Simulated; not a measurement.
# SbAg3, a composed functional: a self-consistent calculation at fixed positions

Program: an electronic-structure code (development build), plane waves with its own PAW datasets. The cell matches entry 1510040 of the Crystallography Open Database, at 0.980 times its volume per atom.

## Input

Lengths are in Å, energies in eV and positions fractional. Keys for the starting density, mixing and convergence are left out.

```yaml
crystal:
  lattice:
    - [4.78062969, 0.0, 0.0]
    - [0.0, 2.95896444, 0.0]
    - [0.0, 0.0, 5.179926]
  atoms:
    - { symbol: Sb, position: [0.0, 0.0, 0.0] }
    - { symbol: Ag, position: [0.5, 0.5, 0.17] }
    - { symbol: Ag, position: [0.0, 0.5, 0.5] }
    - { symbol: Ag, position: [0.5, 0.0, 0.65] }
kpoints:
  mp_grid: { grid: [4, 6, 4], shift: [0.0, 0.5, 0.5] }
magnetization:
  spin_polarized: false
scf:
  occupations: { method: gaussian, width: 0.033 }
  lower_state_search: "off"
hamiltonian:
  pseudopotentials: { kind: paw }
  xc: { exchange: r2scan, correlation: pbe }
basis:
  ecutwfc: 500
```

## Result

- Free energy: -29308.7797 eV per cell, -7327.1949 eV per atom (its zero depends on the PAW datasets)
- Energy extrapolated to zero smearing: -29308.7794 eV per cell
- Valence electrons: 72
- k-points at the start of the run: 18
- Spin: not polarised

Electrons near each atom are the smooth valence density's integral over a sphere (radii in Å: Sb 1.40, Ag 1.40). The spheres may overlap, only waves up to 11 Å⁻¹ are summed, and the values aren't ionic charges.

| Atom | Electrons |
|---|---|
| Sb 1 | 13.18 |
| Ag 2 | 18.12 |
| Ag 3 | 18.12 |
| Ag 4 | 18.10 |

Long-wave Fourier components of the smooth valence density, as its integral over the cell times exp(-iG·r), in electrons:

| h k l | d, Å | Re | Im |
|---|---|---|---|
| 0 0 1 | 5.180 | -5.94 | -1.09 |
| 1 0 0 | 4.781 | -4.18 | 0.00 |
| 1 0 1 | 3.513 | -2.50 | 0.95 |
| 1 0 -1 | 3.513 | -2.50 | -0.95 |
| 0 1 0 | 2.959 | -3.73 | 0.00 |
| 0 0 2 | 2.590 | 9.49 | -20.1 |
| 0 1 1 | 2.569 | 6.93 | 18.8 |
| 0 1 -1 | 2.569 | 6.93 | -18.8 |
| 1 1 0 | 2.516 | -3.36 | 0.00 |
| 1 -1 0 | 2.516 | -3.36 | 0.00 |
| 2 0 0 | 2.390 | 38.2 | 0.00 |
| 1 0 2 | 2.277 | 24.9 | 17.7 |
| 1 0 -2 | 2.277 | 24.9 | -17.7 |
| 1 1 1 | 2.263 | 27.0 | -16.5 |

This state isn't known to be the ground state.
